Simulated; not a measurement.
# ScMn4Al8, PBE: a self-consistent calculation at fixed positions

Program: an electronic-structure code (development build), plane waves with its own PAW datasets. The cell is disordered. It was generated, and needn't be a real material.

## Input

Lengths are in Å, energies in eV and positions fractional. Keys for the starting density, mixing and convergence are left out.

```yaml
crystal:
  lattice:
    - [5.499788, 1.27528, 0.243015]
    - [0.177187, 6.422369, 0.496577]
    - [0.33498, -0.764952, 5.655874]
  atoms:
    - { symbol: Sc, position: [0.680898, 0.02969, 0.280855] }
    - { symbol: Mn, position: [0.461308, 0.708902, 0.411411] }
    - { symbol: Mn, position: [0.137957, 0.921862, 0.738815] }
    - { symbol: Mn, position: [0.739256, 0.421445, 0.64737] }
    - { symbol: Mn, position: [0.726226, 0.412311, 0.104413] }
    - { symbol: Al, position: [0.946085, 0.690575, 0.486943] }
    - { symbol: Al, position: [0.122405, 0.300097, 0.849725] }
    - { symbol: Al, position: [0.486806, 0.787769, 0.986194] }
    - { symbol: Al, position: [0.924833, 0.675312, 0.926239] }
    - { symbol: Al, position: [0.567436, 0.095798, 0.786962] }
    - { symbol: Al, position: [0.057979, 0.207786, 0.337283] }
    - { symbol: Al, position: [0.266371, 0.506169, 0.134644] }
    - { symbol: Al, position: [0.347491, 0.370303, 0.508947] }
kpoints:
  mp_grid: { grid: [4, 3, 3], shift: [0.0, 0.5, 0.5] }
magnetization:
  spin_polarized: false
scf:
  occupations: { method: fermi_dirac }
  lower_state_search: "off"
hamiltonian:
  pseudopotentials: { kind: paw }
  xc: pbe
basis:
  ecutwfc: 420
```

## Result

- Free energy: -22026.0007 eV per cell, -1694.3077 eV per atom (its zero depends on the PAW datasets)
- Energy extrapolated to zero smearing: -22025.7713 eV per cell
- Valence electrons: 95
- k-points at the start of the run: 19
- Spin: not polarised

Electrons near each atom are the smooth valence density's integral over a sphere (radii in Å: Sc 1.40, Mn 1.40, Al 1.40). The spheres may overlap, only waves up to 11 Å⁻¹ are summed, and the values aren't ionic charges.

| Atom | Electrons |
|---|---|
| Sc 1 | 9.75 |
| Mn 2 | 14.60 |
| Mn 3 | 14.49 |
| Mn 4 | 14.68 |
| Mn 5 | 14.70 |
| Al 6 | 2.35 |
| Al 7 | 2.73 |
| Al 8 | 2.48 |
| Al 9 | 2.66 |
| Al 10 | 2.21 |
| Al 11 | 2.27 |
| Al 12 | 2.64 |
| Al 13 | 2.66 |

Long-wave Fourier components of the smooth valence density, as its integral over the cell times exp(-iG·r), in electrons:

| h k l | d, Å | Re | Im |
|---|---|---|---|
| 0 1 0 | 6.213 | -9.03 | 3.49 |
| 0 0 1 | 5.687 | -9.84 | 1.21 |
| 1 0 0 | 5.444 | -9.31 | 18.0 |
| 1 1 0 | 4.752 | 26.0 | -25.6 |
| 0 1 -1 | 4.363 | -1.26 | -13.6 |
| 1 0 1 | 4.114 | 19.2 | 21.0 |
| 0 1 1 | 4.045 | -1.32 | -6.27 |
| 1 0 -1 | 3.773 | -2.90 | -12.5 |
| 1 1 1 | 3.678 | 4.13 | 13.7 |
| 1 -1 0 | 3.651 | -10.3 | -13.4 |
| 1 1 -1 | 3.615 | -11.0 | -3.04 |
| 1 -1 1 | 3.227 | 23.2 | -6.09 |
| 0 2 0 | 3.107 | 11.7 | 19.1 |
| 1 2 0 | 3.062 | -1.54 | 22.3 |

This state isn't known to be the ground state.
